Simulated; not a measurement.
# C3Mo2Ho2, PBE: a self-consistent calculation at fixed positions

Program: an electronic-structure code (development build), plane waves with its own PAW datasets. The cell is strained, with displaced atoms. It was generated, and needn't be a real material.

## Input

Lengths are in Å, energies in eV and positions fractional. Keys for the starting density, mixing and convergence are left out.

```yaml
crystal:
  lattice:
    - [-0.087018, 3.297271, -0.005093]
    - [5.936205, -1.80085, 0.037078]
    - [2.083441, -0.046552, -5.309285]
  atoms:
    - { symbol: C, position: [0.729783, 0.503102, 0.73041] }
    - { symbol: C, position: [0.250761, 0.515052, 0.26786] }
    - { symbol: C, position: [0.996395, 0.006311, 0.004576] }
    - { symbol: Mo, position: [0.147267, 0.303171, 0.670805] }
    - { symbol: Mo, position: [0.860431, 0.694393, 0.327348] }
    - { symbol: Ho, position: [0.397274, 0.780968, 0.836913] }
    - { symbol: Ho, position: [0.611895, 0.230842, 0.17384] }
kpoints:
  mp_grid: { grid: [6, 4, 4], shift: [0.5, 0.5, 0.0] }
magnetization:
  spin_polarized: false
scf:
  occupations: { method: fermi_dirac }
  lower_state_search: "off"
hamiltonian:
  pseudopotentials: { kind: paw }
  xc: pbe
basis:
  ecutwfc: 420
```

## Result

- Free energy: -33300.3352 eV per cell, -4757.1907 eV per atom (its zero depends on the PAW datasets)
- Energy extrapolated to zero smearing: -33299.7012 eV per cell
- Valence electrons: 82
- k-points at the start of the run: 48
- Spin: not polarised

Electrons near each atom are the smooth valence density's integral over a sphere (radii in Å: C 1.06, Mo 1.40, Ho 1.40). The spheres may overlap, only waves up to 11 Å⁻¹ are summed, and the values aren't ionic charges.

| Atom | Electrons |
|---|---|
| C 1 | 3.87 |
| C 2 | 3.97 |
| C 3 | 3.85 |
| Mo 4 | 12.95 |
| Mo 5 | 13.05 |
| Ho 6 | 19.12 |
| Ho 7 | 19.10 |

Long-wave Fourier components of the smooth valence density, as the integral over the cell of the density times exp(-iG·r), in electrons:

| h k l | d, Å | Re | Im |
|---|---|---|---|
| 0 1 0 | 5.493 | -5.51 | -0.02 |
| 0 0 1 | 5.321 | 9.48 | -0.75 |
| 0 1 1 | 4.775 | -1.23 | 1.94 |
| 0 1 -1 | 3.278 | 18.7 | -0.17 |
| 1 -1 0 | 3.199 | -9.47 | -0.29 |
| 1 0 0 | 3.113 | -9.61 | 0.41 |
| 0 2 1 | 2.903 | -20.9 | 1.88 |
| 1 -1 -1 | 2.875 | 10.9 | -0.32 |
| 0 1 2 | 2.826 | -25.9 | 1.92 |
| 1 0 1 | 2.818 | 7.73 | -0.68 |
| 0 2 0 | 2.747 | -28.4 | 0.96 |
| 0 0 2 | 2.661 | -22.2 | 0.63 |
| 1 -1 1 | 2.626 | -30.5 | 1.53 |
| 1 0 -1 | 2.572 | -29.2 | 0.60 |

This state isn't known to be the ground state. Spin polarisation was switched off, and a magnetic state may lie much lower.
